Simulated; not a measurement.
# Cu2O6V2, PBE +U: a self-consistent calculation at fixed positions

Program: an electronic-structure code (development build), plane waves with its own PAW datasets. The cell matches entry 1530636 of the Crystallography Open Database, at 0.961 times its volume per atom.

## Input

Lengths are in Å, energies in eV and positions fractional. Keys for the starting density, mixing and convergence are left out.

```yaml
crystal:
  lattice:
    - [2.44999072, 1.41450209, 4.6324164]
    - [-2.44999072, 1.41450209, 4.6324164]
    - [0.0, -2.82900418, 4.6324164]
  atoms:
    - { symbol: Cu, position: [0.14183, 0.14183, 0.14183] }
    - { symbol: Cu, position: [0.85817, 0.85817, 0.85817] }
    - { symbol: O, position: [0.44695, 0.71405, 0.0685] }
    - { symbol: O, position: [0.0685, 0.44695, 0.71405] }
    - { symbol: O, position: [0.71405, 0.0685, 0.44695] }
    - { symbol: O, position: [0.55305, 0.28595, 0.9315] }
    - { symbol: O, position: [0.9315, 0.55305, 0.28595] }
    - { symbol: O, position: [0.28595, 0.9315, 0.55305] }
    - { symbol: V, position: [0.35471, 0.35471, 0.35471] }
    - { symbol: V, position: [0.64529, 0.64529, 0.64529] }
kpoints:
  mp_grid: { grid: [5, 5, 5], shift: [0.5, 0.5, 0.5] }
magnetization:
  spin_polarized: true
scf:
  occupations: { method: fermi_dirac }
hamiltonian:
  pseudopotentials: { kind: paw }
  xc: pbe
  hubbard:
    projectors: all-electron-ortho-atomic
    sites:
      - { species: Cu, l: d, u_eff: 3.74 }
      - { species: V, l: d, u_eff: 4.09 }
basis:
  ecutwfc: 420
```

## Result

- Free energy: -22471.5282 eV per cell, -2247.1528 eV per atom (its zero depends on the PAW datasets)
- Energy extrapolated to zero smearing: -22471.5251 eV per cell
- Valence electrons: 100
- k-points at the start of the run: 23
- Spin: collinear, with every site's spin moment under 0.01 μB

Electrons near each atom are the smooth valence density's integral over a sphere (radii in Å: Cu 1.40, O 0.95, V 1.40). The spheres may overlap, only waves up to 11 Å⁻¹ are summed, and the values aren't ionic charges.

| Atom | Electrons |
|---|---|
| Cu 1 | 18.83 |
| Cu 2 | 18.83 |
| O 3 | 5.77 |
| O 4 | 5.77 |
| O 5 | 5.77 |
| O 6 | 5.77 |
| O 7 | 5.77 |
| O 8 | 5.77 |
| V 9 | 14.01 |
| V 10 | 14.01 |

Long-wave Fourier components of the smooth valence density, as its integral over the cell times exp(-iG·r), in electrons:

| h k l | d, Å | Re | Im |
|---|---|---|---|
| 1 1 1 | 4.632 | -6.86 | 0.00 |
| 0 0 1 | 4.059 | 5.84 | 0.00 |
| 0 1 0 | 4.059 | 5.84 | 0.00 |
| 1 0 0 | 4.059 | 5.84 | 0.00 |
| 0 1 1 | 3.622 | -13.7 | 0.00 |
| 1 0 1 | 3.622 | -13.7 | 0.00 |
| 1 1 0 | 3.622 | -13.7 | 0.00 |
| 1 1 2 | 2.688 | -36.8 | 0.00 |
| 1 2 1 | 2.688 | -36.8 | 0.00 |
| 2 1 1 | 2.688 | -36.8 | 0.00 |
| 1 -1 0 | 2.450 | 29.2 | 0.00 |
| 0 1 -1 | 2.450 | 29.2 | 0.00 |
| 1 0 -1 | 2.450 | 29.2 | 0.00 |
| 1 2 2 | 2.325 | -3.07 | 0.00 |

This state isn't known to be the ground state.
